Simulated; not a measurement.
# CH2, a composed functional: a self-consistent calculation at fixed positions

Program: an electronic-structure code (development build), plane waves with its own PAW datasets. The system is an isolated atom, molecule or cluster in a periodic box.

## Input

Lengths are in Å, energies in eV and positions fractional. Keys for the starting density, mixing and convergence are left out.

```yaml
crystal:
  lattice:
    - [10.220725, 0.0, 0.0]
    - [0.0, 11.644683, 0.0]
    - [0.0, 0.0, 11.014345]
  atoms:
    - { symbol: C, position: [0.471893759, 0.493755871, 0.53760744], spin: 2.0 }
    - { symbol: H, position: [0.528106241, 0.568053971, 0.523262731] }
    - { symbol: H, position: [0.484596849, 0.431946029, 0.46239256] }
kpoints:
  mp_grid: { grid: [1, 1, 1], shift: [0, 0, 0] }
magnetization:
  spin_polarized: true
scf:
  occupations: { method: fermi_dirac, width: 0.0334 }
hamiltonian:
  pseudopotentials: { kind: paw }
  xc: { preset: r2scan0, exx: 0.184 }
basis:
  ecutwfc: 500
```

## Result

- Free energy: -279.5369 eV per cell, -93.1790 eV per atom (its zero depends on the PAW datasets)
- Valence electrons: 6
- k-points at the start of the run: 1
- Spin: collinear
- Total spin moment of the cell: about 2.0 μB

Electrons near each atom are the smooth valence density's integral over a sphere (radii in Å: C 1.06, H 0.66). The spheres may overlap, only waves up to 11 Å⁻¹ are summed, and the values aren't ionic charges. The spin moments are the program's own, from other spheres that don't overlap.

| Atom | Electrons | Spin moment, μB |
|---|---|---|
| C 1 | 3.80 | 0.34 |
| H 2 | 0.91 | 0.01 |
| H 3 | 0.84 | 0.01 |

Long-wave Fourier components of the smooth valence density, as its integral over the cell times exp(-iG·r), in electrons:

| h k l | d, Å | Re | Im |
|---|---|---|---|
| 0 1 0 | 11.645 | -5.62 | -0.16 |
| 0 0 1 | 11.014 | -5.61 | 0.86 |
| 1 0 0 | 10.221 | -5.63 | -0.63 |
| 0 1 1 | 8.002 | 5.17 | -0.68 |
| 0 1 -1 | 8.002 | 5.34 | 0.97 |
| 1 1 0 | 7.681 | 5.17 | 0.76 |
| 1 -1 0 | 7.681 | 5.38 | 0.45 |
| 1 0 1 | 7.492 | 5.36 | -0.21 |
| 1 0 -1 | 7.492 | 5.17 | 1.39 |
| 1 1 1 | 6.301 | -4.84 | 0.06 |
| 1 1 -1 | 6.301 | -4.83 | -1.46 |
| 1 -1 1 | 6.301 | -5.22 | 0.35 |
| 1 -1 -1 | 6.301 | -4.86 | -1.20 |
| 0 2 0 | 5.822 | 4.62 | 0.28 |

This state isn't known to be the ground state.
